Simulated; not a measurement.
# Fe7CoCl16, PBE: a self-consistent calculation at fixed positions

Program: an electronic-structure code (development build), plane waves with its own PAW datasets. The cell is a crystal's, with a point defect. It was generated, and needn't be a real material.

## Input

Lengths are in Å, energies in eV and positions fractional. Keys for the starting density, mixing and convergence are left out.

```yaml
crystal:
  lattice:
    - [7.036377, -0.07185, 0.045057]
    - [1.722985, 7.428619, 5.835969]
    - [1.847433, -5.382714, 5.893063]
  atoms:
    - { symbol: Fe, position: [0.998618, 0.002377, 0.99955] }
    - { symbol: Fe, position: [0.496361, 0.499193, 0.502214] }
    - { symbol: Fe, position: [0.238587, 0.750543, 0.261598] }
    - { symbol: Fe, position: [0.753952, 0.247227, 0.733095] }
    - { symbol: Fe, position: [0.515266, 0.993179, 0.006588] }
    - { symbol: Fe, position: [0.982766, 0.508412, 0.500033] }
    - { symbol: Fe, position: [0.760067, 0.742602, 0.253096] }
    - { symbol: Co, position: [0.257404, 0.249814, 0.743018] }
    - { symbol: Cl, position: [0.799042, 0.49051, 0.274926] }
    - { symbol: Cl, position: [0.303127, 0.982988, 0.789822] }
    - { symbol: Cl, position: [0.558113, 0.738238, 0.020788] }
    - { symbol: Cl, position: [0.050781, 0.227777, 0.534575] }
    - { symbol: Cl, position: [0.309381, 0.487087, 0.283607] }
    - { symbol: Cl, position: [0.806557, 0.983477, 0.783451] }
    - { symbol: Cl, position: [0.057438, 0.729296, 0.046238] }
    - { symbol: Cl, position: [0.558764, 0.236561, 0.531667] }
    - { symbol: Cl, position: [0.447715, 0.76517, 0.465993] }
    - { symbol: Cl, position: [0.946324, 0.250777, 0.964578] }
    - { symbol: Cl, position: [0.208571, 0.023231, 0.214203] }
    - { symbol: Cl, position: [0.694211, 0.518216, 0.725791] }
    - { symbol: Cl, position: [0.955089, 0.76198, 0.461629] }
    - { symbol: Cl, position: [0.455778, 0.258262, 0.987063] }
    - { symbol: Cl, position: [0.685969, 0.027006, 0.231956] }
    - { symbol: Cl, position: [0.195059, 0.516093, 0.722964] }
kpoints:
  mp_grid: { grid: [3, 2, 3], shift: [0.0, 0.0, 0.0] }
magnetization:
  spin_polarized: false
scf:
  occupations: { method: gaussian, width: 0.0807 }
  lower_state_search: "off"
hamiltonian:
  pseudopotentials: { kind: paw }
  xc: pbe
basis:
  ecutwfc: 420
```

## Result

- Free energy: -53766.5327 eV per cell, -2240.2722 eV per atom (its zero depends on the PAW datasets)
- Energy extrapolated to zero smearing: -53766.5024 eV per cell
- Valence electrons: 241
- k-points at the start of the run: 10
- Spin: not polarised

Electrons near each atom are the smooth valence density's integral over a sphere (radii in Å: Fe 1.40, Co 1.39, Cl 1.28). The spheres may overlap, only waves up to 11 Å⁻¹ are summed, and the values aren't ionic charges.

| Atom | Electrons |
|---|---|
| Fe 1 | 15.29 |
| Fe 2 | 15.27 |
| Fe 3 | 15.37 |
| Fe 4 | 15.32 |
| Fe 5 | 15.37 |
| Fe 6 | 15.23 |
| Fe 7 | 15.34 |
| Co 8 | 16.15 |
| Cl 9 | 6.18 |
| Cl 10 | 6.17 |
| Cl 11 | 6.16 |
| Cl 12 | 6.19 |
| Cl 13 | 6.16 |
| Cl 14 | 6.18 |
| Cl 15 | 6.20 |
| Cl 16 | 6.20 |
| Cl 17 | 6.17 |
| Cl 18 | 6.18 |
| Cl 19 | 6.16 |
| Cl 20 | 6.17 |
| Cl 21 | 6.23 |
| Cl 22 | 6.14 |
| Cl 23 | 6.16 |
| Cl 24 | 6.16 |

Long-wave Fourier components of the smooth valence density, as its integral over the cell times exp(-iG·r), in electrons:

| h k l | d, Å | Re | Im |
|---|---|---|---|
| 0 1 0 | 9.427 | 0.39 | -0.12 |
| 0 0 1 | 7.937 | -2.85 | -0.43 |
| 1 0 0 | 6.715 | 0.55 | 1.89 |
| 0 1 -1 | 6.311 | -0.25 | -0.03 |
| 1 1 0 | 6.031 | -0.39 | 2.00 |
| 1 0 1 | 5.891 | 0.29 | -0.69 |
| 0 1 1 | 5.857 | 125 | 0.66 |
| 1 1 1 | 5.260 | 0.15 | 0.63 |
| 1 -1 0 | 5.040 | 0.52 | -3.04 |
| 1 -1 1 | 4.768 | -3.00 | 6.19 |
| 0 2 0 | 4.713 | -1.58 | -6.18 |
| 1 0 -1 | 4.598 | -1.01 | 0.86 |
| 1 1 -1 | 4.446 | -4.34 | -0.29 |
| 1 2 0 | 4.252 | 0.00 | -1.61 |

This state isn't known to be the ground state.
